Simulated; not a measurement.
# OAuNa3Rb3, PBE0: a self-consistent calculation at fixed positions

Program: an electronic-structure code (development build), plane waves with its own PAW datasets. The system is an isolated atom, molecule or cluster in a periodic box.

## Input

Lengths are in Å, energies in eV and positions fractional. Keys for the starting density, mixing and convergence are left out.

```yaml
crystal:
  lattice:
    - [15.359785, 0.0, 0.0]
    - [0.0, 15.359785, 0.0]
    - [0.0, 0.0, 15.359785]
  atoms:
    - { symbol: O, position: [0.5, 0.5, 0.5] }
    - { symbol: Au, position: [0.399649588, 0.41847373, 0.5] }
    - { symbol: Na, position: [0.572999628, 0.627766668, 0.5] }
    - { symbol: Rb, position: [0.399649588, 0.599241512, 0.367862286] }
    - { symbol: Na, position: [0.54731814, 0.446998886, 0.367862286] }
    - { symbol: Rb, position: [0.399649588, 0.599241512, 0.632137714] }
    - { symbol: Na, position: [0.54731814, 0.446998886, 0.632137714] }
    - { symbol: Rb, position: [0.72066818, 0.41847373, 0.5] }
kpoints:
  mp_grid: { grid: [1, 1, 1], shift: [0, 0, 0] }
magnetization:
  spin_polarized: false
scf:
  occupations: { method: cold, width: 0.0328 }
hamiltonian:
  pseudopotentials: { kind: paw }
  xc: pbe0
total_charge: -1
basis:
  ecutwfc: 420
```

## Result

- Free energy: -27982.3264 eV per cell, -3497.7908 eV per atom (its zero depends on the PAW datasets)
- Valence electrons: 80
- k-points at the start of the run: 1
- Spin: not polarised

Electrons near each atom are the smooth valence density's integral over a sphere (radii in Å: O 0.95, Au 1.40, Na 1.40, Rb 1.40). The spheres may overlap, only waves up to 11 Å⁻¹ are summed, and the values aren't ionic charges.

| Atom | Electrons |
|---|---|
| O 1 | 5.64 |
| Au 2 | 17.87 |
| Na 3 | 8.27 |
| Rb 4 | 7.45 |
| Na 5 | 8.29 |
| Rb 6 | 7.45 |
| Na 7 | 8.29 |
| Rb 8 | 7.44 |

Long-wave Fourier components of the smooth valence density, as its integral over the cell times exp(-iG·r), in electrons:

| h k l | d, Å | Re | Im |
|---|---|---|---|
| 0 0 1 | 15.360 | -65.9 | 0.00 |
| 0 1 0 | 15.360 | -67.2 | -2.96 |
| 1 0 0 | 15.360 | -61.8 | -3.38 |
| 0 1 1 | 10.861 | 55.4 | 4.22 |
| 0 1 -1 | 10.861 | 55.4 | 4.22 |
| 1 0 1 | 10.861 | 50.3 | 2.11 |
| 1 0 -1 | 10.861 | 50.3 | 2.11 |
| 1 1 0 | 10.861 | 55.4 | 2.70 |
| 1 -1 0 | 10.861 | 49.3 | 2.51 |
| 1 1 1 | 8.868 | -43.2 | -2.74 |
| 1 1 -1 | 8.868 | -43.2 | -2.74 |
| 1 -1 1 | 8.868 | -42.0 | -0.91 |
| 1 -1 -1 | 8.868 | -42.0 | -0.91 |
| 0 0 2 | 7.680 | 36.4 | 0.00 |

This state isn't known to be the ground state.
